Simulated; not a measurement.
# CoHoO3, PBE: a self-consistent calculation at fixed positions

Program: an electronic-structure code (development build), plane waves with its own PAW datasets. The cell is a known structure type with other elements put in, at an estimated volume. It was generated, and needn't be a real material.

## Input

Lengths are in Å, energies in eV and positions fractional. Keys for the starting density, mixing and convergence are left out.

```yaml
crystal:
  lattice:
    - [3.669043, 0.0, 0.0]
    - [0.0, 3.669043, 0.0]
    - [0.0, 0.0, 3.669043]
  atoms:
    - { symbol: Co, position: [0.5, 0.5, 0.5] }
    - { symbol: Ho, position: [0.0, 0.0, 0.0] }
    - { symbol: O, position: [0.5, 0.5, 0.0] }
    - { symbol: O, position: [0.0, 0.5, 0.5] }
    - { symbol: O, position: [0.5, 0.0, 0.5] }
kpoints:
  mp_grid: { grid: [5, 5, 5], shift: [0.0, 0.0, 0.0] }
magnetization:
  spin_polarized: false
scf:
  occupations: { method: fermi_dirac, width: 0.1005 }
  lower_state_search: "off"
hamiltonian:
  pseudopotentials: { kind: paw }
  xc: pbe
basis:
  ecutwfc: 420
```

## Result

- Free energy: -18147.3571 eV per cell, -3629.4714 eV per atom (its zero depends on the PAW datasets)
- Energy extrapolated to zero smearing: -18146.9884 eV per cell
- Valence electrons: 56
- k-points at the start of the run: 10
- Spin: not polarised

Electrons near each atom are the smooth valence density's integral over a sphere (radii in Å: Co 1.39, Ho 1.40, O 0.95). The spheres may overlap, only waves up to 11 Å⁻¹ are summed, and the values aren't ionic charges.

| Atom | Electrons |
|---|---|
| Co 1 | 18.75 |
| Ho 2 | 18.82 |
| O 3 | 5.76 |
| O 4 | 5.76 |
| O 5 | 5.76 |

Long-wave Fourier components of the smooth valence density, as the integral over the cell of the density times exp(-iG·r), in electrons:

| h k l | d, Å | Re | Im |
|---|---|---|---|
| 0 0 1 | 3.669 | -3.26 | 0.00 |
| 0 1 0 | 3.669 | -3.26 | 0.00 |
| 1 0 0 | 3.669 | -3.26 | 0.00 |
| 0 1 1 | 2.594 | 19.6 | 0.00 |
| 0 1 -1 | 2.594 | 19.6 | 0.00 |
| 1 0 1 | 2.594 | 19.6 | 0.00 |
| 1 0 -1 | 2.594 | 19.6 | 0.00 |
| 1 1 0 | 2.594 | 19.6 | 0.00 |
| 1 -1 0 | 2.594 | 19.6 | 0.00 |
| 1 1 1 | 2.118 | 9.81 | 0.00 |
| 1 1 -1 | 2.118 | 9.81 | 0.00 |
| 1 -1 1 | 2.118 | 9.81 | 0.00 |
| 1 -1 -1 | 2.118 | 9.81 | 0.00 |
| 0 0 2 | 1.835 | 25.1 | 0.00 |

This state isn't known to be the ground state. Spin polarisation was switched off, and a magnetic state may lie much lower.
